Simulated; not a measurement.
# Ge2Lu2Au2, a composed functional: a self-consistent calculation at fixed positions

Program: an electronic-structure code (development build), plane waves with its own PAW datasets. The cell is disordered. It was generated, and needn't be a real material.

## Input

Lengths are in Å, energies in eV and positions fractional. Keys for the starting density, mixing and convergence are left out.

```yaml
crystal:
  lattice:
    - [3.843315, -0.212283, 0.346535]
    - [-0.623023, 5.649957, -1.00057]
    - [-0.633771, 0.258313, 5.773759]
  atoms:
    - { symbol: Ge, position: [0.200028, 0.662614, 0.232219] }
    - { symbol: Ge, position: [0.646868, 0.492745, 0.425282] }
    - { symbol: Lu, position: [0.486881, 0.918771, 0.657057] }
    - { symbol: Lu, position: [0.047393, 0.138702, 0.282216] }
    - { symbol: Au, position: [0.670956, 0.582309, 0.956274] }
    - { symbol: Au, position: [0.089356, 0.288934, 0.8174] }
kpoints:
  mp_grid: { grid: [5, 3, 3], shift: [0.0, 0.0, 0.5] }
magnetization:
  spin_polarized: false
scf:
  occupations: { method: fermi_dirac, width: 0.0102 }
  lower_state_search: "off"
hamiltonian:
  pseudopotentials: { kind: paw }
  xc: { exchange: { rpbe: 0.89, rpw86: 0.11 }, correlation: lda }
basis:
  ecutwfc: 420
```

## Result

- Free energy: -64873.9758 eV per cell, -10812.3293 eV per atom (its zero depends on the PAW datasets)
- Energy extrapolated to zero smearing: -64873.9749 eV per cell
- Valence electrons: 116
- k-points at the start of the run: 23
- Spin: not polarised

Electrons near each atom are the smooth valence density's integral over a sphere (radii in Å: Ge 1.40, Lu 1.40, Au 1.40). The spheres may overlap, only waves up to 11 Å⁻¹ are summed, and the values aren't ionic charges.

| Atom | Electrons |
|---|---|
| Ge 1 | 13.34 |
| Ge 2 | 13.17 |
| Lu 3 | 22.90 |
| Lu 4 | 22.90 |
| Au 5 | 18.14 |
| Au 6 | 18.06 |

Long-wave Fourier components of the smooth valence density, as the integral over the cell of the density times exp(-iG·r), in electrons:

| h k l | d, Å | Re | Im |
|---|---|---|---|
| 0 0 1 | 5.769 | -3.69 | -1.63 |
| 0 1 0 | 5.638 | -3.75 | -3.93 |
| 0 1 -1 | 4.305 | -13.9 | -5.97 |
| 0 1 1 | 3.805 | -18.6 | 6.50 |
| 1 0 0 | 3.800 | 1.17 | -4.08 |
| 1 -1 0 | 3.453 | 9.80 | 17.0 |
| 1 0 -1 | 3.239 | 17.7 | 25.4 |
| 1 0 1 | 3.112 | 3.89 | -22.1 |
| 1 -1 1 | 3.011 | 4.15 | -13.8 |
| 1 -1 -1 | 2.917 | 17.2 | 14.1 |
| 1 1 0 | 2.917 | -3.52 | -44.6 |
| 0 0 2 | 2.884 | -23.5 | 11.3 |
| 0 2 0 | 2.819 | 6.50 | -14.0 |
| 1 1 -1 | 2.711 | -8.15 | 34.8 |

This state isn't known to be the ground state.
